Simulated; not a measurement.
# PrPb3, PBE: a self-consistent calculation at fixed positions

Program: an electronic-structure code (development build), plane waves with its own PAW datasets. The cell is disordered. It was generated, and needn't be a real material.

## Input

Lengths are in Å, energies in eV and positions fractional. Keys for the starting density, mixing and convergence are left out.

```yaml
crystal:
  lattice:
    - [5.599659, -0.05623, 0.226399]
    - [0.79798, 4.487659, -0.772739]
    - [-0.141112, 0.345236, 5.080478]
  atoms:
    - { symbol: Pr, position: [0.954206, 0.260388, 0.921807] }
    - { symbol: Pb, position: [0.503781, 0.146725, 0.500576] }
    - { symbol: Pb, position: [0.108017, 0.782183, 0.375047] }
    - { symbol: Pb, position: [0.423767, 0.705169, 0.878683] }
kpoints:
  mp_grid: { grid: [3, 4, 4], shift: [0.0, 0.5, 0.5] }
magnetization:
  spin_polarized: false
scf:
  occupations: { method: fermi_dirac }
  lower_state_search: "off"
hamiltonian:
  pseudopotentials: { kind: paw }
  xc: pbe
basis:
  ecutwfc: 420
```

## Result

- Free energy: -42653.4719 eV per cell, -10663.3680 eV per atom (its zero depends on the PAW datasets)
- Energy extrapolated to zero smearing: -42653.1964 eV per cell
- Valence electrons: 55
- k-points at the start of the run: 24
- Spin: not polarised

Electrons near each atom are the smooth valence density's integral over a sphere (radii in Å: Pr 1.40, Pb 1.40). The spheres may overlap, only waves up to 11 Å⁻¹ are summed, and the values aren't ionic charges.

| Atom | Electrons |
|---|---|
| Pr 1 | 10.39 |
| Pb 2 | 12.07 |
| Pb 3 | 12.12 |
| Pb 4 | 12.14 |

Long-wave Fourier components of the smooth valence density, as the integral over the cell of the density times exp(-iG·r), in electrons:

| h k l | d, Å | Re | Im |
|---|---|---|---|
| 1 0 0 | 5.534 | -3.25 | -9.36 |
| 0 0 1 | 5.064 | -2.61 | 4.23 |
| 0 1 0 | 4.539 | 4.91 | 3.31 |
| 1 1 0 | 3.818 | 9.75 | -0.52 |
| 1 0 1 | 3.791 | 2.22 | -4.84 |
| 1 0 -1 | 3.683 | 6.34 | 9.82 |
| 0 1 -1 | 3.579 | -12.3 | 4.09 |
| 1 -1 0 | 3.265 | -12.5 | 0.18 |
| 0 1 1 | 3.211 | -4.83 | -1.75 |
| 1 1 -1 | 3.159 | -4.87 | -19.4 |
| 1 1 1 | 2.949 | 14.5 | -17.7 |
| 1 -1 1 | 2.872 | -7.43 | 19.9 |
| 2 0 0 | 2.767 | 16.4 | 1.13 |
| 1 -1 -1 | 2.632 | 14.1 | 16.9 |

This state isn't known to be the ground state. Spin polarisation was switched off, and a magnetic state may lie much lower.
